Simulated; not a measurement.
# Lu2O8Cr2, PBE +U: a self-consistent calculation at fixed positions

Program: an electronic-structure code (development build), plane waves with its own PAW datasets. The cell is strained, with displaced atoms. It was generated, and needn't be a real material.

## Input

Lengths are in Å, energies in eV and positions fractional. Keys for the starting density, mixing and convergence are left out.

```yaml
crystal:
  lattice:
    - [-3.472314, 3.561234, 3.035618]
    - [3.526736, -3.564019, 3.100482]
    - [3.47924, 3.570945, -3.038776]
  atoms:
    - { symbol: Lu, position: [0.990359, 0.998735, 0.9961] }
    - { symbol: Lu, position: [0.762958, 0.239033, 0.495374] }
    - { symbol: O, position: [0.524966, 0.325192, 0.190918] }
    - { symbol: O, position: [0.073339, 0.384868, 0.317049] }
    - { symbol: O, position: [0.149409, 0.335642, 0.809234] }
    - { symbol: O, position: [0.072142, 0.748517, 0.671904] }
    - { symbol: O, position: [0.235161, 0.912615, 0.322494] }
    - { symbol: O, position: [0.659618, 0.491628, 0.821574] }
    - { symbol: O, position: [0.600225, 0.931799, 0.674266] }
    - { symbol: O, position: [0.648881, 0.830738, 0.168524] }
    - { symbol: Cr, position: [0.485763, 0.494636, 0.99414], spin: 3.0 }
    - { symbol: Cr, position: [0.2609, 0.756655, 0.505647], spin: 3.0 }
kpoints:
  mp_grid: { grid: [4, 4, 4], shift: [0.0, 0.5, 0.5] }
magnetization:
  spin_polarized: true
scf:
  occupations: { method: fermi_dirac, width: 0.0388 }
hamiltonian:
  pseudopotentials: { kind: paw }
  xc: pbe
  hubbard:
    projectors: all-electron-ortho-atomic
    sites: [{ species: Cr, l: d, u_eff: 5.77 }]
basis:
  ecutwfc: 420
```

## Result

- Free energy: -40757.1242 eV per cell, -3396.4270 eV per atom (its zero depends on the PAW datasets)
- Energy extrapolated to zero smearing: -40757.1242 eV per cell
- Valence electrons: 126
- k-points at the start of the run: 32
- Spin: collinear
- Total spin moment of the cell: about 2.0 μB

Electrons near each atom are the smooth valence density's integral over a sphere (radii in Å: Lu 1.40, O 0.95, Cr 1.40). The spheres may overlap, only waves up to 11 Å⁻¹ are summed, and the values aren't ionic charges. The spin moments are the program's own, from other spheres that don't overlap.

| Atom | Electrons | Spin moment, μB |
|---|---|---|
| Lu 1 | 22.84 | 0.01 |
| Lu 2 | 22.97 | 0.01 |
| O 3 | 5.69 | -0.03 |
| O 4 | 5.76 | -0.02 |
| O 5 | 5.86 | -0.01 |
| O 6 | 5.81 | -0.01 |
| O 7 | 5.79 | -0.04 |
| O 8 | 5.83 | -0.02 |
| O 9 | 5.87 | -0.03 |
| O 10 | 5.88 | -0.02 |
| Cr 11 | 17.14 | 0.77 |
| Cr 12 | 16.93 | 0.80 |

Long-wave Fourier components of the smooth valence density, as its integral over the cell times exp(-iG·r), in electrons:

| h k l | d, Å | Re | Im |
|---|---|---|---|
| 0 0 1 | 5.003 | -0.70 | 0.60 |
| 1 -1 0 | 4.993 | -0.63 | 5.26 |
| 0 1 0 | 4.656 | 8.62 | -7.78 |
| 0 1 -1 | 4.653 | 6.27 | 7.99 |
| 1 0 0 | 4.649 | 7.87 | 8.00 |
| 1 0 -1 | 4.575 | 4.54 | -6.92 |
| 1 -1 1 | 3.566 | 64.0 | 0.27 |
| 1 -1 -1 | 3.503 | 64.5 | -2.39 |
| 1 1 -1 | 3.068 | 2.12 | 3.04 |
| 1 0 1 | 2.832 | 0.37 | 0.08 |
| 1 -2 1 | 2.830 | 4.64 | -0.87 |
| 0 1 1 | 2.817 | -1.62 | 1.21 |
| 0 1 -2 | 2.815 | 1.29 | 0.72 |
| 1 -2 0 | 2.815 | -4.18 | -0.28 |

This state isn't known to be the ground state.
